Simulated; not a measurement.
# Pd3Cm, a composed functional: a self-consistent calculation at fixed positions

Program: an electronic-structure code (development build), plane waves with its own PAW datasets. The cell is strained, with displaced atoms. It was generated, and needn't be a real material.

## Input

Lengths are in Å, energies in eV and positions fractional. Keys for the starting density, mixing and convergence are left out.

```yaml
crystal:
  lattice:
    - [4.348659, -0.148007, 0.064447]
    - [-0.148007, 4.235686, 0.013776]
    - [0.064447, 0.013776, 4.216443]
  atoms:
    - { symbol: Pd, position: [0.98515, 0.496377, 0.5028], spin: 1.0 }
    - { symbol: Pd, position: [0.513155, 0.016011, 0.503903], spin: 1.0 }
    - { symbol: Pd, position: [0.483016, 0.497186, 0.022854], spin: 1.0 }
    - { symbol: Cm, position: [0.973116, 0.996357, 0.021994], spin: 7.0 }
kpoints:
  mp_grid: { grid: [3, 3, 3], shift: [0, 0, 0] }
magnetization:
  spin_polarized: true
scf:
  occupations: { method: cold, width: 0.2721 }
hamiltonian:
  pseudopotentials: { kind: paw }
  xc:
    exchange: hjs_pbesol
    correlation: pbesol
    exx: { coeff: 0.218, omega: 0.193 }
basis:
  ecutwfc: 420
```

## Result

The hybrid ran on the mesh above. Its free energy and density were then corrected to a 4×4×4 mesh, by adding the change that a PBEsol run showed between the two meshes.

- Free energy: -36812.9267 eV per cell, -9203.2317 eV per atom (its zero depends on the PAW datasets)
- Valence electrons: 72
- k-points at the start of the run: 14
- Spin: collinear
- Total spin moment of the cell: about 7.3 μB

Electrons near each atom are the smooth valence density's integral over a sphere (radii in Å: Pd 1.40, Cm 1.40). The spheres may overlap, only waves up to 11 Å⁻¹ are summed, and the values aren't ionic charges. The spin moments are the program's own, from other spheres that don't overlap.

| Atom | Electrons | Spin moment, μB |
|---|---|---|
| Pd 1 | 17.27 | 0.02 |
| Pd 2 | 17.27 | 0.03 |
| Pd 3 | 17.25 | 0.03 |
| Cm 4 | 15.36 | 6.77 |

Long-wave Fourier components of the smooth valence density, as its integral over the cell times exp(-iG·r), in electrons:

| h k l | d, Å | Re | Im |
|---|---|---|---|
| 1 0 0 | 4.339 | -1.89 | 3.17 |
| 0 1 0 | 4.228 | -1.90 | -1.74 |
| 0 0 1 | 4.215 | -2.08 | -3.20 |
| 1 -1 0 | 3.139 | -2.23 | 1.48 |
| 1 0 1 | 3.071 | -2.15 | -1.45 |
| 0 1 1 | 2.997 | -2.02 | 1.88 |
| 1 0 -1 | 2.978 | -2.18 | -1.98 |
| 0 1 -1 | 2.973 | -2.10 | 1.01 |
| 1 1 0 | 2.929 | -2.16 | 3.97 |
| 1 -1 1 | 2.537 | 37.9 | -0.02 |
| 1 -1 -1 | 2.498 | 36.6 | 5.69 |
| 1 1 1 | 2.435 | 35.9 | -0.82 |
| 1 1 -1 | 2.376 | 34.2 | 4.54 |
| 2 0 0 | 2.170 | 30.4 | 4.00 |

This state isn't known to be the ground state. An open f shell has many self-consistent states, and a run often ends in a higher one.
